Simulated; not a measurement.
# Mn4Ge4Y4Ga2P2, revPBE: a self-consistent calculation at fixed positions

Program: an electronic-structure code (development build), plane waves with its own PAW datasets. The cell is a stack of two films. It was generated, and needn't be a real material.

## Input

Lengths are in Å, energies in eV and positions fractional. Keys for the starting density, mixing and convergence are left out.

```yaml
crystal:
  lattice:
    - [6.148008, 0.243203, -0.002713]
    - [0.154973, 3.916326, 0.251086]
    - [-0.005933, 0.861647, 13.898895]
  atoms:
    - { symbol: Mn, position: [0.479903, 0.718016, 0.047658] }
    - { symbol: Mn, position: [0.675667, 0.232108, 0.391873] }
    - { symbol: Mn, position: [0.983632, 0.721432, 0.311514] }
    - { symbol: Mn, position: [0.183188, 0.196191, 0.661517] }
    - { symbol: Ge, position: [0.581371, 0.723783, 0.252883] }
    - { symbol: Ge, position: [0.563364, 0.237158, 0.606923] }
    - { symbol: Ge, position: [0.102888, 0.736367, 0.086247] }
    - { symbol: Ge, position: [0.057999, 0.215961, 0.450462] }
    - { symbol: "Y", position: [0.358297, 0.687469, 0.478104] }
    - { symbol: "Y", position: [0.7941, 0.254938, 0.123447] }
    - { symbol: "Y", position: [0.837818, 0.737379, 0.567147] }
    - { symbol: "Y", position: [0.313903, 0.231468, 0.219295] }
    - { symbol: Ga, position: [0.051057, 0.977178, 0.795366] }
    - { symbol: Ga, position: [0.529391, 0.513017, 0.910461] }
    - { symbol: P, position: [0.280131, 0.51775, 0.794349] }
    - { symbol: P, position: [0.790552, 0.986093, 0.916029] }
kpoints:
  mp_grid: { grid: [3, 5, 2], shift: [0.0, 0.0, 0.5] }
magnetization:
  spin_polarized: false
scf:
  occupations: { method: fermi_dirac, width: 0.0911 }
  lower_state_search: "off"
hamiltonian:
  pseudopotentials: { kind: paw }
  xc: revpbe
basis:
  ecutwfc: 420
```

## Result

- Free energy: -57302.6281 eV per cell, -3581.4143 eV per atom (its zero depends on the PAW datasets)
- Energy extrapolated to zero smearing: -57302.2759 eV per cell
- Valence electrons: 196
- k-points at the start of the run: 15
- Spin: not polarised

Electrons near each atom are the smooth valence density's integral over a sphere (radii in Å: Mn 1.40, Ge 1.40, Y 1.40, Ga 1.40, P 1.39). The spheres may overlap, only waves up to 11 Å⁻¹ are summed, and the values aren't ionic charges.

| Atom | Electrons |
|---|---|
| Mn 1 | 14.58 |
| Mn 2 | 14.30 |
| Mn 3 | 14.19 |
| Mn 4 | 14.55 |
| Ge 5 | 13.21 |
| Ge 6 | 13.13 |
| Ge 7 | 13.01 |
| Ge 8 | 13.17 |
| Y 9 | 9.10 |
| Y 10 | 9.03 |
| Y 11 | 9.09 |
| Y 12 | 9.13 |
| Ga 13 | 12.48 |
| Ga 14 | 12.38 |
| P 15 | 4.66 |
| P 16 | 4.43 |

Long-wave Fourier components of the smooth valence density, as its integral over the cell times exp(-iG·r), in electrons:

| h k l | d, Å | Re | Im |
|---|---|---|---|
| 0 0 1 | 13.815 | -13.7 | -20.0 |
| 0 0 2 | 6.907 | 5.17 | -7.20 |
| 1 0 0 | 6.133 | -3.55 | -2.24 |
| 1 0 -1 | 5.623 | -27.5 | -7.41 |
| 1 0 1 | 5.588 | 1.81 | -0.36 |
| 1 0 -2 | 4.606 | -0.75 | 2.10 |
| 0 0 3 | 4.605 | 5.02 | -3.94 |
| 1 0 2 | 4.567 | -25.9 | 12.2 |
| 0 1 0 | 3.884 | -1.52 | 2.66 |
| 0 1 1 | 3.868 | 11.4 | 42.7 |
| 1 0 -3 | 3.697 | 7.51 | 34.7 |
| 1 0 3 | 3.668 | -24.0 | -25.0 |
| 0 1 -1 | 3.622 | -30.2 | 22.6 |
| 0 1 2 | 3.584 | -14.0 | -2.48 |

This state isn't known to be the ground state.
